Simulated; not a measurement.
# Be4Cu2O7, r2SCAN: a self-consistent calculation at fixed positions

Program: an electronic-structure code (development build), plane waves with its own PAW datasets. The cell is a known structure type with other elements put in, then strained and with its atoms displaced. It was generated, and needn't be a real material.

## Input

Lengths are in Å, energies in eV and positions fractional. Keys for the starting density, mixing and convergence are left out.

```yaml
crystal:
  lattice:
    - [-7.052746, 0.001751, 0.000587]
    - [0.000779, -3.13513, -0.001808]
    - [-1.762849, 1.570858, 4.949988]
  atoms:
    - { symbol: Be, position: [0.84749, 0.352892, 0.711358] }
    - { symbol: Be, position: [0.169917, 0.654907, 0.291563] }
    - { symbol: Be, position: [0.694033, 0.671779, 0.326574] }
    - { symbol: Be, position: [0.314125, 0.336711, 0.676627] }
    - { symbol: Cu, position: [0.999427, 0.02697, 0.001741] }
    - { symbol: Cu, position: [0.506748, 0.992391, 0.997726] }
    - { symbol: O, position: [0.0036, 0.498842, 0.982889] }
    - { symbol: O, position: [0.714938, 5.0e-06, 0.024281] }
    - { symbol: O, position: [0.288073, 0.99387, 0.987132] }
    - { symbol: O, position: [0.872142, 0.751885, 0.493339] }
    - { symbol: O, position: [0.124097, 0.231501, 0.484544] }
    - { symbol: O, position: [0.607307, 0.266085, 0.537207] }
    - { symbol: O, position: [0.384739, 0.707884, 0.448235] }
kpoints:
  mp_grid: { grid: [3, 6, 4], shift: [0.5, 0.5, 0.5] }
magnetization:
  spin_polarized: false
scf:
  occupations: { method: fermi_dirac }
  lower_state_search: "off"
hamiltonian:
  pseudopotentials: { kind: paw }
  xc: r2scan
basis:
  ecutwfc: 500
```

## Result

- Free energy: -17606.3864 eV per cell, -1354.3374 eV per atom (its zero depends on the PAW datasets)
- Energy extrapolated to zero smearing: -17606.2505 eV per cell
- Valence electrons: 88
- k-points at the start of the run: 36
- Spin: not polarised

Electrons near each atom are the smooth valence density's integral over a sphere (radii in Å: Be 1.31, Cu 1.40, O 0.95). The spheres may overlap, only waves up to 11 Å⁻¹ are summed, and the values aren't ionic charges.

| Atom | Electrons |
|---|---|
| Be 1 | 2.02 |
| Be 2 | 2.24 |
| Be 3 | 2.29 |
| Be 4 | 2.00 |
| Cu 5 | 21.34 |
| Cu 6 | 21.13 |
| O 7 | 6.24 |
| O 8 | 6.00 |
| O 9 | 5.93 |
| O 10 | 5.67 |
| O 11 | 5.68 |
| O 12 | 5.59 |
| O 13 | 5.59 |

Long-wave Fourier components of the smooth valence density, as its integral over the cell times exp(-iG·r), in electrons:

| h k l | d, Å | Re | Im |
|---|---|---|---|
| 1 0 0 | 6.644 | 2.82 | 0.53 |
| 0 0 1 | 4.949 | 26.9 | -0.98 |
| 1 0 1 | 4.818 | 2.41 | 0.70 |
| 1 0 -1 | 3.453 | 3.75 | 0.54 |
| 2 0 0 | 3.322 | 26.6 | -1.06 |
| 2 0 1 | 3.322 | 25.7 | -0.08 |
| 0 1 -1 | 2.990 | 31.0 | -0.87 |
| 0 1 0 | 2.988 | 31.2 | -1.65 |
| 1 -1 1 | 2.836 | -6.08 | 2.80 |
| 1 1 0 | 2.834 | -5.71 | -2.01 |
| 1 1 -1 | 2.628 | -5.88 | -1.87 |
| 1 -1 0 | 2.627 | -4.12 | 3.74 |
| 1 0 2 | 2.625 | 7.22 | 1.39 |
| 0 0 2 | 2.474 | 51.2 | 2.10 |

This state isn't known to be the ground state.
